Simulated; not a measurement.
# Bi4F5HgN4, r2SCAN: a self-consistent calculation at fixed positions

Program: an electronic-structure code (development build), plane waves with its own PAW datasets. The cell is a crystal's, with a point defect. It was generated, and needn't be a real material.

## Input

Lengths are in Å, energies in eV and positions fractional. Keys for the starting density, mixing and convergence are left out.

```yaml
crystal:
  lattice:
    - [0.077892, 5.602401, -0.028473]
    - [6.368796, 0.0861, -0.266609]
    - [-2.177154, 2.800959, -6.711516]
  atoms:
    - { symbol: Bi, position: [0.58774, 0.332843, 0.312813] }
    - { symbol: Bi, position: [0.910216, 0.175686, 0.668611] }
    - { symbol: Bi, position: [0.38024, 0.6909, 0.652043] }
    - { symbol: Bi, position: [0.113848, 0.823192, 0.316313] }
    - { symbol: F, position: [0.439868, 0.971618, 0.215815] }
    - { symbol: Hg, position: [0.680995, 0.502022, 0.770849] }
    - { symbol: F, position: [0.562999, 0.031981, 0.762489] }
    - { symbol: F, position: [0.356494, 0.487861, 0.1851] }
    - { symbol: F, position: [0.923205, 0.230795, 0.985569] }
    - { symbol: F, position: [0.131871, 0.729055, 0.00284] }
    - { symbol: "N", position: [0.238545, 0.348669, 0.600517] }
    - { symbol: "N", position: [0.852229, 0.138057, 0.415855] }
    - { symbol: "N", position: [0.753934, 0.615397, 0.392514] }
    - { symbol: "N", position: [0.137381, 0.857643, 0.60633] }
kpoints:
  mp_grid: { grid: [4, 3, 3], shift: [0.5, 0.0, 0.5] }
magnetization:
  spin_polarized: false
scf:
  occupations: { method: fermi_dirac, width: 0.0577 }
  lower_state_search: "off"
hamiltonian:
  pseudopotentials: { kind: paw }
  xc: r2scan
basis:
  ecutwfc: 500
```

## Result

- Free energy: -69044.0542 eV per cell, -4931.7182 eV per atom (its zero depends on the PAW datasets)
- Energy extrapolated to zero smearing: -69044.0289 eV per cell
- Valence electrons: 135
- k-points at the start of the run: 18
- Spin: not polarised

Electrons near each atom are the smooth valence density's integral over a sphere (radii in Å: Bi 1.40, F 0.96, Hg 1.40, N 1.02). The spheres may overlap, only waves up to 11 Å⁻¹ are summed, and the values aren't ionic charges.

| Atom | Electrons |
|---|---|
| Bi 1 | 12.78 |
| Bi 2 | 13.44 |
| Bi 3 | 13.18 |
| Bi 4 | 12.81 |
| F 5 | 6.73 |
| Hg 6 | 18.96 |
| F 7 | 6.72 |
| F 8 | 6.71 |
| F 9 | 6.66 |
| F 10 | 6.68 |
| N 11 | 4.71 |
| N 12 | 4.82 |
| N 13 | 4.74 |
| N 14 | 5.01 |

Long-wave Fourier components of the smooth valence density, as its integral over the cell times exp(-iG·r), in electrons:

| h k l | d, Å | Re | Im |
|---|---|---|---|
| 0 0 1 | 6.784 | -18.4 | 10.8 |
| 0 1 0 | 6.128 | -11.0 | -0.39 |
| 0 1 -1 | 5.333 | -5.97 | 7.33 |
| 1 0 1 | 5.192 | -14.5 | 0.03 |
| 1 0 0 | 5.162 | -6.61 | 5.41 |
| 1 1 0 | 4.230 | 45.3 | -10.4 |
| 1 -1 1 | 4.124 | -24.7 | 0.88 |
| 0 1 1 | 4.031 | 0.22 | -7.55 |
| 1 1 1 | 3.817 | 14.5 | 3.14 |
| 1 -1 0 | 3.716 | -11.6 | -7.38 |
| 1 0 2 | 3.533 | 6.50 | -8.34 |
| 1 0 -1 | 3.504 | 15.1 | -1.07 |
| 1 1 -1 | 3.398 | -30.6 | -0.35 |
| 0 0 2 | 3.392 | -31.2 | -4.70 |

This state isn't known to be the ground state.
